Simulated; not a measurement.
# Pd, PBE: a self-consistent calculation at fixed positions

Program: an electronic-structure code (development build), plane waves with its own PAW datasets. The system is an isolated atom, molecule or cluster in a periodic box.

## Input

Lengths are in Å, energies in eV and positions fractional. Keys for the starting density, mixing and convergence are left out.

```yaml
crystal:
  lattice:
    - [9.059127, 0.0, 0.0]
    - [0.0, 6.052304, 0.0]
    - [0.0, 0.0, 5.484901]
  atoms:
    - { symbol: Pd, position: [0.121383, 0.161152, 0.422315] }
kpoints:
  mp_grid: { grid: [1, 1, 1], shift: [0.0, 0.0, 0.0] }
magnetization:
  spin_polarized: false
scf:
  occupations: { method: fermi_dirac }
  lower_state_search: "off"
hamiltonian:
  pseudopotentials: { kind: paw }
  xc: pbe
basis:
  ecutwfc: 420
```

## Result

- Free energy: -6969.2442 eV per cell, -6969.2442 eV per atom (its zero depends on the PAW datasets)
- Energy extrapolated to zero smearing: -6969.1714 eV per cell
- Valence electrons: 18
- k-points at the start of the run: 1
- Spin: not polarised

Electrons near each atom are the smooth valence density's integral over a sphere (radii in Å: Pd 1.40). The spheres may overlap, only waves up to 11 Å⁻¹ are summed, and the values aren't ionic charges.

| Atom | Electrons |
|---|---|
| Pd 1 | 16.94 |

Long-wave Fourier components of the smooth valence density, as its integral over the cell times exp(-iG·r), in electrons:

| h k l | d, Å | Re | Im |
|---|---|---|---|
| 1 0 0 | 9.059 | 12.4 | -11.8 |
| 0 1 0 | 6.052 | 8.49 | -13.6 |
| 0 0 1 | 5.485 | -13.8 | -7.33 |
| 1 1 0 | 5.032 | -3.11 | -15.0 |
| 1 -1 0 | 5.032 | 14.8 | 3.78 |
| 1 0 1 | 4.692 | -14.4 | 4.05 |
| 1 0 -1 | 4.692 | -4.70 | 14.2 |
| 2 0 0 | 4.530 | 0.67 | -14.8 |
| 0 1 1 | 4.064 | -12.2 | 7.05 |
| 0 1 -1 | 4.064 | -0.99 | 14.0 |
| 1 1 1 | 3.708 | -3.77 | 12.9 |
| 1 1 -1 | 3.708 | 8.61 | 10.4 |
| 1 -1 1 | 3.708 | -9.97 | -9.07 |
| 1 -1 -1 | 3.708 | -13.1 | 3.18 |

This state isn't known to be the ground state.
